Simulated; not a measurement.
# Ge2Ni2Yb, r2SCAN: a self-consistent calculation at fixed positions

Program: an electronic-structure code (development build), plane waves with its own PAW datasets. The cell is a known structure type with other elements put in, then strained and with its atoms displaced. It was generated, and needn't be a real material.

## Input

Lengths are in Å, energies in eV and positions fractional. Keys for the starting density, mixing and convergence are left out.

```yaml
crystal:
  lattice:
    - [0.037232, 4.181939, 0.002432]
    - [4.183271, 0.037232, 0.006482]
    - [2.102723, 2.106761, -4.933149]
  atoms:
    - { symbol: Ge, position: [0.370904, 0.441727, 0.259634] }
    - { symbol: Ge, position: [0.624295, 0.659119, 0.774267] }
    - { symbol: Ni, position: [0.769957, 0.279217, 0.478354] }
    - { symbol: Ni, position: [0.237368, 0.77846, 0.498652] }
    - { symbol: Yb, position: [0.987368, 0.007206, 0.996905] }
kpoints:
  mp_grid: { grid: [5, 5, 4], shift: [0.0, 0.0, 0.0] }
magnetization:
  spin_polarized: false
scf:
  occupations: { method: fermi_dirac, width: 0.025 }
  lower_state_search: standard
hamiltonian:
  pseudopotentials: { kind: paw }
  xc: r2scan
basis:
  ecutwfc: 500
```

## Result

- Free energy: -34104.6557 eV per cell, -6820.9311 eV per atom (its zero depends on the PAW datasets)
- Energy extrapolated to zero smearing: -34104.6508 eV per cell
- Valence electrons: 88
- k-points at the start of the run: 51
- Spin: not polarised

Electrons near each atom are the smooth valence density's integral over a sphere (radii in Å: Ge 1.40, Ni 1.38, Yb 1.40). The spheres may overlap, only waves up to 11 Å⁻¹ are summed, and the values aren't ionic charges.

| Atom | Electrons |
|---|---|
| Ge 1 | 13.36 |
| Ge 2 | 13.19 |
| Ni 3 | 17.70 |
| Ni 4 | 17.75 |
| Yb 5 | 22.00 |

Long-wave Fourier components of the smooth valence density, as the integral over the cell of the density times exp(-iG·r), in electrons:

| h k l | d, Å | Re | Im |
|---|---|---|---|
| 0 0 1 | 4.938 | -10.7 | -2.05 |
| 0 1 0 | 3.856 | 2.35 | 4.51 |
| 1 0 0 | 3.852 | 6.32 | 1.19 |
| 1 0 1 | 3.849 | 1.06 | 3.28 |
| 0 1 1 | 3.847 | 3.44 | 5.74 |
| 1 1 1 | 2.984 | 7.04 | -3.22 |
| 1 -1 0 | 2.931 | 7.46 | 3.98 |
| 0 1 -1 | 2.591 | 26.8 | -3.59 |
| 1 0 -1 | 2.588 | 22.7 | 2.75 |
| 1 0 2 | 2.585 | 25.1 | -0.51 |
| 0 1 2 | 2.583 | 28.9 | -6.58 |
| 1 1 0 | 2.557 | 40.7 | -5.00 |
| 1 1 2 | 2.550 | 39.7 | -0.39 |
| 1 -1 1 | 2.522 | 41.3 | 8.36 |

This state isn't known to be the ground state. Spin polarisation was switched off, and a magnetic state may lie much lower.
